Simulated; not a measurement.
# As4Pa2, PBEsol: a self-consistent calculation at fixed positions

Program: an electronic-structure code (development build), plane waves with its own PAW datasets. The cell is strained, with displaced atoms. It was generated, and needn't be a real material.

## Input

Lengths are in Å, energies in eV and positions fractional. Keys for the starting density, mixing and convergence are left out.

```yaml
crystal:
  lattice:
    - [4.079953, -0.016948, 0.06416]
    - [-0.016948, 4.003997, -0.026545]
    - [0.131409, -0.054368, 8.34079]
  atoms:
    - { symbol: As, position: [0.962434, 0.480497, 0.317563] }
    - { symbol: As, position: [0.470902, 0.027533, 0.656695] }
    - { symbol: As, position: [0.982868, 0.012175, 2.1e-05] }
    - { symbol: As, position: [0.471232, 0.474504, 0.0066] }
    - { symbol: Pa, position: [0.95436, 0.515241, 0.751275] }
    - { symbol: Pa, position: [0.537517, 0.958434, 0.263191] }
kpoints:
  mp_grid: { grid: [5, 5, 2], shift: [0.5, 0.0, 0.0] }
magnetization:
  spin_polarized: false
scf:
  occupations: { method: cold, width: 0.072 }
  lower_state_search: "off"
hamiltonian:
  pseudopotentials: { kind: paw }
  xc: pbesol
basis:
  ecutwfc: 420
```

## Result

- Free energy: -46190.2030 eV per cell, -7698.3672 eV per atom (its zero depends on the PAW datasets)
- Energy extrapolated to zero smearing: -46190.2032 eV per cell
- Valence electrons: 86
- k-points at the start of the run: 26
- Spin: not polarised

Electrons near each atom are the smooth valence density's integral over a sphere (radii in Å: As 1.40, Pa 1.40). The spheres may overlap, only waves up to 11 Å⁻¹ are summed, and the values aren't ionic charges.

| Atom | Electrons |
|---|---|
| As 1 | 14.27 |
| As 2 | 14.13 |
| As 3 | 14.21 |
| As 4 | 14.18 |
| Pa 5 | 9.70 |
| Pa 6 | 9.78 |

Long-wave Fourier components of the smooth valence density, as its integral over the cell times exp(-iG·r), in electrons:

| h k l | d, Å | Re | Im |
|---|---|---|---|
| 0 0 1 | 8.337 | 13.7 | -1.66 |
| 0 0 2 | 4.169 | -3.44 | -1.68 |
| 1 0 0 | 4.078 | -0.13 | 3.59 |
| 0 1 0 | 4.004 | -0.16 | -3.72 |
| 1 0 1 | 3.710 | 6.17 | -7.47 |
| 0 1 -1 | 3.627 | -3.31 | -8.80 |
| 1 0 -1 | 3.619 | -1.48 | 5.94 |
| 0 1 1 | 3.591 | -0.64 | 6.68 |
| 1 0 2 | 2.962 | -6.25 | 12.7 |
| 0 1 -2 | 2.906 | 3.99 | 12.6 |
| 1 0 -2 | 2.870 | 1.30 | -20.1 |
| 0 1 2 | 2.869 | 2.02 | -17.3 |
| 1 -1 0 | 2.869 | -7.09 | -2.07 |
| 1 1 0 | 2.846 | -8.15 | -0.84 |

This state isn't known to be the ground state.
